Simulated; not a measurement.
# Cr2Rb2F12Ca, PBE: a self-consistent calculation at fixed positions

Program: an electronic-structure code (development build), plane waves with its own PAW datasets. The cell is a stack of two films. It was generated, and needn't be a real material.

## Input

Lengths are in Å, energies in eV and positions fractional. Keys for the starting density, mixing and convergence are left out.

```yaml
crystal:
  lattice:
    - [5.772477, -0.033887, 0.053669]
    - [2.915585, -4.946863, 0.02941]
    - [0.100246, -0.005556, 10.641042]
  atoms:
    - { symbol: Cr, position: [0.528703, 0.123272, 0.276576] }
    - { symbol: Rb, position: [0.872584, 0.432848, 0.371969] }
    - { symbol: Rb, position: [0.257148, 0.769638, 0.122455] }
    - { symbol: F, position: [0.468869, 0.331945, 0.384368] }
    - { symbol: F, position: [0.74155, 0.208372, 0.158453] }
    - { symbol: F, position: [0.734617, 0.767837, 0.150178] }
    - { symbol: F, position: [0.453691, 0.941124, 0.357439] }
    - { symbol: F, position: [0.844424, 0.988747, 0.349325] }
    - { symbol: F, position: [0.268641, 0.219373, 0.157276] }
    - { symbol: Cr, position: [0.551285, 0.79452, 0.879828] }
    - { symbol: Ca, position: [0.198112, 0.491775, 0.719609] }
    - { symbol: F, position: [0.250255, 0.100552, 0.802112] }
    - { symbol: F, position: [0.820917, 0.809347, 0.818208] }
    - { symbol: F, position: [0.539921, 0.537589, 0.809388] }
    - { symbol: F, position: [0.148128, 0.879357, 0.612214] }
    - { symbol: F, position: [0.559626, 0.170066, 0.588044] }
    - { symbol: F, position: [0.86554, 0.484932, 0.611054] }
kpoints:
  mp_grid: { grid: [4, 4, 2], shift: [0.5, 0.0, 0.5] }
magnetization:
  spin_polarized: false
scf:
  occupations: { method: fermi_dirac }
  lower_state_search: "off"
hamiltonian:
  pseudopotentials: { kind: paw }
  xc: pbe
basis:
  ecutwfc: 420
```

## Result

- Free energy: -24809.1057 eV per cell, -1459.3592 eV per atom (its zero depends on the PAW datasets)
- Energy extrapolated to zero smearing: -24808.6947 eV per cell
- Valence electrons: 140
- k-points at the start of the run: 16
- Spin: not polarised

Electrons near each atom are the smooth valence density's integral over a sphere (radii in Å: Cr 1.40, Rb 1.40, F 0.96, Ca 1.40). The spheres may overlap, only waves up to 11 Å⁻¹ are summed, and the values aren't ionic charges.

| Atom | Electrons |
|---|---|
| Cr 1 | 16.96 |
| Rb 2 | 7.51 |
| Rb 3 | 7.48 |
| F 4 | 6.83 |
| F 5 | 6.68 |
| F 6 | 6.65 |
| F 7 | 6.85 |
| F 8 | 6.73 |
| F 9 | 6.70 |
| Cr 10 | 14.48 |
| Ca 11 | 8.50 |
| F 12 | 6.65 |
| F 13 | 6.74 |
| F 14 | 6.74 |
| F 15 | 6.54 |
| F 16 | 6.54 |
| F 17 | 6.62 |

Long-wave Fourier components of the smooth valence density, as its integral over the cell times exp(-iG·r), in electrons:

| h k l | d, Å | Re | Im |
|---|---|---|---|
| 0 0 1 | 10.640 | -5.15 | -7.40 |
| 0 0 2 | 5.320 | -36.7 | 7.12 |
| 1 1 0 | 5.007 | -19.3 | 5.53 |
| 1 0 0 | 4.955 | -27.2 | 8.82 |
| 0 1 0 | 4.930 | 14.4 | -0.73 |
| 1 1 1 | 4.559 | 11.1 | -11.0 |
| 1 0 1 | 4.519 | 4.51 | 7.03 |
| 1 1 -1 | 4.501 | -18.3 | -13.1 |
| 0 1 1 | 4.474 | -18.9 | 0.05 |
| 0 1 -1 | 4.471 | 24.3 | 36.2 |
| 1 0 -1 | 4.465 | -17.3 | -11.0 |
| 1 1 2 | 3.677 | 19.0 | -20.9 |
| 1 0 2 | 3.655 | -2.78 | -19.3 |
| 0 1 2 | 3.618 | -12.1 | 12.9 |

This state isn't known to be the ground state.
